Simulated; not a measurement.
# Pb2Au4, r2SCAN: a self-consistent calculation at fixed positions

Program: an electronic-structure code (development build), plane waves with its own PAW datasets. The cell is strained, with displaced atoms. It was generated, and needn't be a real material.

## Input

Lengths are in Å, energies in eV and positions fractional. Keys for the starting density, mixing and convergence are left out.

```yaml
crystal:
  lattice:
    - [0.140344, 4.378797, 4.007345]
    - [4.173282, 0.149363, 3.998326]
    - [4.140479, 4.336974, 0.182166]
  atoms:
    - { symbol: Pb, position: [0.012795, 0.089359, 0.964917] }
    - { symbol: Pb, position: [0.309613, 0.260362, 0.257449] }
    - { symbol: Au, position: [0.691047, 0.644465, 0.441481] }
    - { symbol: Au, position: [0.096911, 0.653059, 0.597209] }
    - { symbol: Au, position: [0.703136, 0.597756, 0.10251] }
    - { symbol: Au, position: [0.64728, 0.037605, 0.630995] }
kpoints:
  mp_grid: { grid: [4, 4, 4], shift: [0.0, 0.5, 0.0] }
magnetization:
  spin_polarized: false
scf:
  occupations: { method: gaussian, width: 0.0119 }
  lower_state_search: "off"
hamiltonian:
  pseudopotentials: { kind: paw }
  xc: r2scan
basis:
  ecutwfc: 500
```

## Result

- Free energy: -76492.3536 eV per cell, -12748.7256 eV per atom (its zero depends on the PAW datasets)
- Energy extrapolated to zero smearing: -76492.3536 eV per cell
- Valence electrons: 104
- k-points at the start of the run: 32
- Spin: not polarised

Electrons near each atom are the smooth valence density's integral over a sphere (radii in Å: Pb 1.40, Au 1.40). The spheres may overlap, only waves up to 11 Å⁻¹ are summed, and the values aren't ionic charges.

| Atom | Electrons |
|---|---|
| Pb 1 | 12.00 |
| Pb 2 | 11.93 |
| Au 3 | 18.27 |
| Au 4 | 18.01 |
| Au 5 | 18.42 |
| Au 6 | 17.95 |

Long-wave Fourier components of the smooth valence density, as its integral over the cell times exp(-iG·r), in electrons:

| h k l | d, Å | Re | Im |
|---|---|---|---|
| 1 1 1 | 4.900 | -10.8 | -15.6 |
| 1 0 0 | 4.678 | -0.10 | 22.1 |
| 0 1 0 | 4.674 | -7.74 | 14.1 |
| 0 0 1 | 4.610 | -15.4 | -2.75 |
| 1 0 1 | 4.279 | 8.13 | 7.71 |
| 0 1 1 | 4.083 | 0.37 | 2.33 |
| 1 1 0 | 3.906 | -18.3 | -0.04 |
| 1 1 2 | 2.990 | 26.4 | -8.46 |
| 2 1 1 | 2.953 | 9.31 | -19.9 |
| 1 -1 0 | 2.919 | 13.6 | -5.87 |
| 1 2 1 | 2.884 | 15.9 | -24.2 |
| 0 1 -1 | 2.821 | 5.23 | -25.9 |
| 1 0 -1 | 2.764 | 4.07 | -9.77 |
| 2 1 2 | 2.610 | 13.7 | -6.96 |

This state isn't known to be the ground state.
